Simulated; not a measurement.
# Ca2F10RbTa3, a composed functional: a self-consistent calculation at fixed positions

Program: an electronic-structure code (development build), plane waves with its own PAW datasets. The cell is a known structure type with other elements put in, then strained and with its atoms displaced. It was generated, and needn't be a real material.

## Input

Lengths are in Å, energies in eV and positions fractional. Keys for the starting density, mixing and convergence are left out.

```yaml
crystal:
  lattice:
    - [4.015417, -0.03089, -0.013788]
    - [-0.03089, 4.040646, -0.001316]
    - [-0.053776, -0.005132, 15.962468]
  atoms:
    - { symbol: Ca, position: [0.458282, 0.509515, 0.146436] }
    - { symbol: Ca, position: [0.512819, 0.473344, 0.857971] }
    - { symbol: F, position: [0.04679, 0.02037, 0.403304] }
    - { symbol: F, position: [0.980512, 0.973955, 0.598149] }
    - { symbol: F, position: [0.001982, 0.494335, 0.275158] }
    - { symbol: F, position: [0.493365, 0.967498, 0.265886] }
    - { symbol: F, position: [0.005155, 0.512212, 0.734981] }
    - { symbol: F, position: [0.488434, 0.041118, 0.73001] }
    - { symbol: F, position: [0.971694, 0.458311, 0.986517] }
    - { symbol: F, position: [0.464676, 0.038782, 0.014515] }
    - { symbol: F, position: [0.975743, 0.962847, 0.131064] }
    - { symbol: F, position: [0.979079, 0.001908, 0.865034] }
    - { symbol: Rb, position: [0.489021, 0.551533, 0.498608] }
    - { symbol: Ta, position: [0.979048, 0.950325, 0.00036] }
    - { symbol: Ta, position: [0.973047, 0.966639, 0.278682] }
    - { symbol: Ta, position: [0.967965, 0.999476, 0.705215] }
kpoints:
  mp_grid: { grid: [5, 5, 2], shift: [0.0, 0.5, 0.5] }
magnetization:
  spin_polarized: false
scf:
  occupations: { method: fermi_dirac, width: 0.0109 }
  lower_state_search: "off"
hamiltonian:
  pseudopotentials: { kind: paw }
  xc:
    exchange: { pbe: { weight: 1.0, kappa: 0.839, mu: 0.2456 } }
    correlation: pbe
basis:
  ecutwfc: 420
```

## Result

- Free energy: -44949.7487 eV per cell, -2809.3593 eV per atom (its zero depends on the PAW datasets)
- Energy extrapolated to zero smearing: -44949.7458 eV per cell
- Valence electrons: 138
- k-points at the start of the run: 25
- Spin: not polarised

Electrons near each atom are the smooth valence density's integral over a sphere (radii in Å: Ca 1.40, F 0.96, Rb 1.40, Ta 1.40). The spheres may overlap, only waves up to 11 Å⁻¹ are summed, and the values aren't ionic charges.

| Atom | Electrons |
|---|---|
| Ca 1 | 8.44 |
| Ca 2 | 8.39 |
| F 3 | 6.71 |
| F 4 | 6.88 |
| F 5 | 6.81 |
| F 6 | 6.81 |
| F 7 | 6.77 |
| F 8 | 6.79 |
| F 9 | 6.80 |
| F 10 | 6.79 |
| F 11 | 6.73 |
| F 12 | 6.70 |
| Rb 13 | 7.44 |
| Ta 14 | 11.64 |
| Ta 15 | 11.78 |
| Ta 16 | 12.14 |

Long-wave Fourier components of the smooth valence density, as its integral over the cell times exp(-iG·r), in electrons:

| h k l | d, Å | Re | Im |
|---|---|---|---|
| 0 0 1 | 15.962 | 18.6 | -0.42 |
| 0 0 2 | 7.981 | -15.1 | -1.53 |
| 0 0 3 | 5.321 | 16.5 | 1.41 |
| 0 1 0 | 4.040 | 30.1 | 4.09 |
| 1 0 0 | 4.015 | 30.4 | 2.14 |
| 0 0 4 | 3.990 | 23.5 | 1.84 |
| 0 1 -1 | 3.917 | -5.46 | -1.19 |
| 0 1 1 | 3.916 | 4.55 | -2.83 |
| 1 0 -1 | 3.900 | 3.39 | 1.04 |
| 1 0 1 | 3.888 | -3.27 | 2.69 |
| 0 1 -2 | 3.606 | -8.39 | 4.01 |
| 0 1 2 | 3.604 | -1.75 | -4.34 |
| 1 0 -2 | 3.597 | -5.34 | -2.48 |
| 1 0 2 | 3.577 | -4.95 | -0.34 |

This state isn't known to be the ground state.
